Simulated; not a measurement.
# O8KRu4, r2SCAN: a self-consistent calculation at fixed positions

Program: an electronic-structure code (development build), plane waves with its own PAW datasets. The cell matches entry 1528205 of the Crystallography Open Database, at 0.994 times its volume per atom.

## Input

Lengths are in Å, energies in eV and positions fractional. Keys for the starting density, mixing and convergence are left out.

```yaml
crystal:
  lattice:
    - [0.0, 0.0, 3.120813]
    - [4.932721, -4.932721, 1.560406]
    - [4.932721, 4.932721, -1.560406]
  atoms:
    - { symbol: O, position: [0.1578, 0.388, 0.7036] }
    - { symbol: O, position: [0.5458, 0.2964, 0.388] }
    - { symbol: O, position: [0.8422, 0.612, 0.2964] }
    - { symbol: O, position: [0.4542, 0.7036, 0.612] }
    - { symbol: K, position: [0.5, 0.0, 0.0] }
    - { symbol: Ru, position: [0.1677, 0.1825, 0.5179] }
    - { symbol: Ru, position: [0.3502, 0.4821, 0.1825] }
    - { symbol: Ru, position: [0.8323, 0.8175, 0.4821] }
    - { symbol: Ru, position: [0.6498, 0.5179, 0.8175] }
    - { symbol: O, position: [0.1985, 0.9493, 0.3463] }
    - { symbol: O, position: [0.1478, 0.6537, 0.9493] }
    - { symbol: O, position: [0.8015, 0.0507, 0.6537] }
    - { symbol: O, position: [0.8522, 0.3463, 0.0507] }
kpoints:
  mp_grid: { grid: [6, 3, 3], shift: [0.5, 0.0, 0.0] }
magnetization:
  spin_polarized: false
scf:
  occupations: { method: fermi_dirac }
  lower_state_search: "off"
hamiltonian:
  pseudopotentials: { kind: paw }
  xc: r2scan
basis:
  ecutwfc: 500
```

## Result

- Free energy: -29649.3106 eV per cell, -2280.7162 eV per atom (its zero depends on the PAW datasets)
- Energy extrapolated to zero smearing: -29649.2079 eV per cell
- Valence electrons: 121
- k-points at the start of the run: 27
- Spin: not polarised

Electrons near each atom are the smooth valence density's integral over a sphere (radii in Å: O 0.95, K 1.40, Ru 1.40). The spheres may overlap, only waves up to 11 Å⁻¹ are summed, and the values aren't ionic charges.

| Atom | Electrons |
|---|---|
| O 1 | 5.77 |
| O 2 | 5.77 |
| O 3 | 5.77 |
| O 4 | 5.77 |
| K 5 | 7.83 |
| Ru 6 | 15.75 |
| Ru 7 | 15.75 |
| Ru 8 | 15.75 |
| Ru 9 | 15.75 |
| O 10 | 5.73 |
| O 11 | 5.73 |
| O 12 | 5.73 |
| O 13 | 5.73 |

Long-wave Fourier components of the smooth valence density, as its integral over the cell times exp(-iG·r), in electrons:

| h k l | d, Å | Re | Im |
|---|---|---|---|
| 0 0 1 | 6.976 | -16.4 | 0.00 |
| 0 1 0 | 6.976 | -16.4 | 0.00 |
| 0 1 1 | 4.933 | -21.1 | 0.00 |
| 0 1 -1 | 4.933 | -21.1 | 0.00 |
| 0 0 2 | 3.488 | 10.2 | 0.00 |
| 0 2 0 | 3.488 | 10.2 | 0.00 |
| 0 1 2 | 3.120 | 16.5 | 0.00 |
| 0 2 1 | 3.120 | 31.5 | 0.00 |
| 0 1 -2 | 3.120 | 31.5 | 0.00 |
| 0 2 -1 | 3.120 | 16.5 | 0.00 |
| 1 0 -1 | 2.975 | -2.22 | 0.00 |
| 1 1 0 | 2.975 | -2.22 | 0.00 |
| 1 1 -1 | 2.975 | -2.22 | 0.00 |
| 1 0 0 | 2.975 | -2.22 | 0.00 |

This state isn't known to be the ground state.
